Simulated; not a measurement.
# Ti2Pb2O6, PBE +U: a self-consistent calculation at fixed positions

Program: an electronic-structure code (development build), plane waves with its own PAW datasets. The cell matches entry 1525905 of the Crystallography Open Database, at 1.022 times its volume per atom.

## Input

Lengths are in Å, energies in eV and positions fractional. Keys for the starting density, mixing and convergence are left out.

```yaml
crystal:
  lattice:
    - [3.92943376, 3.92943376, 0.0]
    - [3.92943376, -3.92943376, 0.0]
    - [0.0, 0.0, 4.1820074]
  atoms:
    - { symbol: Ti, position: [0.0, 0.0, 0.0337] }
    - { symbol: Ti, position: [0.5, 0.5, 0.0337] }
    - { symbol: Pb, position: [0.0, 0.5, 0.5] }
    - { symbol: Pb, position: [0.5, 0.0, 0.5] }
    - { symbol: O, position: [0.0, 0.0, 0.6088] }
    - { symbol: O, position: [0.5, 0.5, 0.6088] }
    - { symbol: O, position: [0.25, 0.25, 0.1123] }
    - { symbol: O, position: [0.75, 0.75, 0.1123] }
    - { symbol: O, position: [0.25, 0.75, 0.1123] }
    - { symbol: O, position: [0.75, 0.25, 0.1123] }
kpoints:
  mp_grid: { grid: [3, 3, 4], shift: [0.5, 0.5, 0.0] }
magnetization:
  spin_polarized: true
scf:
  occupations: { method: fermi_dirac }
hamiltonian:
  pseudopotentials: { kind: paw }
  xc: pbe
  hubbard: { projectors: atomic, sites: [{ species: Ti, l: d, u_eff: 2.44 }] }
basis:
  ecutwfc: 420
```

## Result

- Free energy: -32219.3566 eV per cell, -3221.9357 eV per atom (its zero depends on the PAW datasets)
- Energy extrapolated to zero smearing: -32219.3566 eV per cell
- Valence electrons: 88
- k-points at the start of the run: 9
- Spin: collinear, with every site's spin moment under 0.01 μB

Electrons near each atom are the smooth valence density's integral over a sphere (radii in Å: Ti 1.40, Pb 1.40, O 0.95). The spheres may overlap, only waves up to 11 Å⁻¹ are summed, and the values aren't ionic charges.

| Atom | Electrons |
|---|---|
| Ti 1 | 11.90 |
| Ti 2 | 11.90 |
| Pb 3 | 11.81 |
| Pb 4 | 11.81 |
| O 5 | 5.69 |
| O 6 | 5.69 |
| O 7 | 5.70 |
| O 8 | 5.70 |
| O 9 | 5.70 |
| O 10 | 5.70 |

Long-wave Fourier components of the smooth valence density, as its integral over the cell times exp(-iG·r), in electrons:

| h k l | d, Å | Re | Im |
|---|---|---|---|
| 0 0 1 | 4.182 | 5.69 | -10.6 |
| 1 1 0 | 3.929 | 8.64 | 0.00 |
| 1 -1 0 | 3.929 | 8.64 | 0.00 |
| 1 1 1 | 2.864 | 20.9 | 2.62 |
| 1 1 -1 | 2.864 | 20.9 | -2.62 |
| 1 -1 1 | 2.864 | 20.9 | 2.62 |
| 1 -1 -1 | 2.864 | 20.9 | -2.62 |
| 0 2 0 | 2.779 | 18.6 | 0.00 |
| 2 0 0 | 2.779 | 18.6 | 0.00 |
| 0 2 1 | 2.314 | -16.5 | 11.8 |
| 0 2 -1 | 2.314 | -16.5 | -11.8 |
| 2 0 1 | 2.314 | -16.5 | 11.8 |
| 2 0 -1 | 2.314 | -16.5 | -11.8 |
| 0 0 2 | 2.091 | 21.7 | -23.3 |

This state isn't known to be the ground state.
